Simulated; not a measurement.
# In2Si2O7, PBE: a self-consistent calculation at fixed positions

Program: an electronic-structure code (development build), plane waves with its own PAW datasets. The cell is strained, with displaced atoms. It was generated, and needn't be a real material.

## Input

Lengths are in Å, energies in eV and positions fractional. Keys for the starting density, mixing and convergence are left out.

```yaml
crystal:
  lattice:
    - [3.305915, 4.30977, 0.010456]
    - [3.269161, -4.281465, -0.006024]
    - [1.042871, -0.004284, -4.575589]
  atoms:
    - { symbol: In, position: [0.333667, 0.701018, 0.003086] }
    - { symbol: In, position: [0.699791, 0.353278, 0.974142] }
    - { symbol: Si, position: [0.212048, 0.177794, 0.580238] }
    - { symbol: Si, position: [0.76528, 0.742062, 0.423822] }
    - { symbol: O, position: [0.980767, 0.97144, 0.495997] }
    - { symbol: O, position: [0.407305, 0.428895, 0.267864] }
    - { symbol: O, position: [0.589293, 0.600404, 0.729499] }
    - { symbol: O, position: [0.432745, 0.101495, 0.761841] }
    - { symbol: O, position: [0.929001, 0.594063, 0.239321] }
    - { symbol: O, position: [0.573923, 0.893201, 0.252727] }
    - { symbol: O, position: [0.113919, 0.399028, 0.753557] }
kpoints:
  mp_grid: { grid: [4, 4, 4], shift: [0.0, 0.5, 0.5] }
magnetization:
  spin_polarized: false
scf:
  occupations: { method: fermi_dirac }
  lower_state_search: "off"
hamiltonian:
  pseudopotentials: { kind: paw }
  xc: pbe
basis:
  ecutwfc: 420
```

## Result

- Free energy: -16443.0980 eV per cell, -1494.8271 eV per atom (its zero depends on the PAW datasets)
- Energy extrapolated to zero smearing: -16443.0980 eV per cell
- Valence electrons: 76
- k-points at the start of the run: 32
- Spin: not polarised

Electrons near each atom are the smooth valence density's integral over a sphere (radii in Å: In 1.40, Si 1.40, O 0.95). The spheres may overlap, only waves up to 11 Å⁻¹ are summed, and the values aren't ionic charges.

| Atom | Electrons |
|---|---|
| In 1 | 11.95 |
| In 2 | 11.78 |
| Si 3 | 6.32 |
| Si 4 | 7.63 |
| O 5 | 6.04 |
| O 6 | 5.84 |
| O 7 | 6.05 |
| O 8 | 5.81 |
| O 9 | 5.86 |
| O 10 | 5.80 |
| O 11 | 5.76 |

Long-wave Fourier components of the smooth valence density, as its integral over the cell times exp(-iG·r), in electrons:

| h k l | d, Å | Re | Im |
|---|---|---|---|
| 1 0 0 | 5.161 | -12.3 | 0.48 |
| 0 1 0 | 5.116 | -12.8 | 3.63 |
| 0 0 1 | 4.576 | 9.95 | 1.23 |
| 1 -1 0 | 4.295 | -0.97 | 0.26 |
| 1 0 1 | 3.769 | -7.08 | -1.44 |
| 0 1 1 | 3.762 | -2.94 | 0.15 |
| 1 1 0 | 3.206 | 3.23 | -2.77 |
| 1 0 -1 | 3.159 | -13.9 | 0.96 |
| 0 1 -1 | 3.143 | -19.5 | 0.01 |
| 1 -1 -1 | 3.138 | -18.6 | -1.01 |
| 1 -1 1 | 3.126 | -16.1 | -0.25 |
| 1 1 1 | 2.951 | 17.1 | -4.41 |
| 2 -1 0 | 2.624 | 12.3 | -1.49 |
| 1 -2 0 | 2.606 | 9.39 | 0.86 |

This state isn't known to be the ground state.
